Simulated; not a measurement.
# VZn3, a composed functional: a self-consistent calculation at fixed positions

Program: an electronic-structure code (development build), plane waves with its own PAW datasets. The cell is strained, with displaced atoms. It was generated, and needn't be a real material.

## Input

Lengths are in Å, energies in eV and positions fractional. Keys for the starting density, mixing and convergence are left out.

```yaml
crystal:
  lattice:
    - [3.870229, -0.007866, 0.025783]
    - [-0.007866, 3.747369, -0.070054]
    - [0.025783, -0.070054, 3.886387]
  atoms:
    - { symbol: V, position: [0.990138, 0.998071, 0.999175], spin: 2.0 }
    - { symbol: Zn, position: [0.021434, 0.498382, 0.477999] }
    - { symbol: Zn, position: [0.527004, 0.008861, 0.500228] }
    - { symbol: Zn, position: [0.499037, 0.494992, 0.005972] }
kpoints:
  mp_grid: { grid: [3, 3, 3], shift: [0, 0, 0] }
magnetization:
  spin_polarized: true
scf:
  occupations: { method: gaussian, width: 0.0299 }
hamiltonian:
  pseudopotentials: { kind: paw }
  xc: { preset: r2scan0, exx: 0.073 }
basis:
  ecutwfc: 500
```

## Result

The hybrid ran on the mesh above. Its free energy and density were then corrected to a 5×5×5 mesh, by adding the change that an r2SCAN run showed between the two meshes.

- Free energy: -12892.4008 eV per cell, -3223.1002 eV per atom (its zero depends on the PAW datasets)
- Valence electrons: 49
- k-points at the start of the run: 14
- Spin: collinear
- Total spin moment of the cell: about 1.1 μB

Electrons near each atom are the smooth valence density's integral over a sphere (radii in Å: V 1.40, Zn 1.40). The spheres may overlap, only waves up to 11 Å⁻¹ are summed, and the values aren't ionic charges. The spin moments are the program's own, from other spheres that don't overlap.

| Atom | Electrons | Spin moment, μB |
|---|---|---|
| V 1 | 12.11 | 1.52 |
| Zn 2 | 11.57 | -0.02 |
| Zn 3 | 11.57 | -0.02 |
| Zn 4 | 11.56 | -0.02 |

Long-wave Fourier components of the smooth valence density, as the integral over the cell of the density times exp(-iG·r), in electrons:

| h k l | d, Å | Re | Im |
|---|---|---|---|
| 0 0 1 | 3.884 | 0.33 | -1.62 |
| 1 0 0 | 3.870 | 0.27 | 0.89 |
| 0 1 0 | 3.745 | 0.17 | -0.80 |
| 1 0 1 | 2.760 | -0.45 | -0.63 |
| 0 1 -1 | 2.747 | -0.36 | -1.09 |
| 1 0 -1 | 2.724 | -0.17 | 0.92 |
| 1 -1 0 | 2.696 | -0.24 | 2.25 |
| 1 1 0 | 2.686 | -0.14 | 3.63 |
| 0 1 1 | 2.648 | -0.48 | 1.78 |
| 1 -1 1 | 2.253 | 27.4 | -0.94 |
| 1 1 -1 | 2.227 | 26.7 | -2.39 |
| 1 1 1 | 2.192 | 26.6 | -0.95 |
| 1 -1 -1 | 2.179 | 26.3 | -2.31 |
| 0 0 2 | 1.942 | 23.9 | 1.27 |

This state isn't known to be the ground state. The atoms' spin moments are those before the correction to the finer mesh.
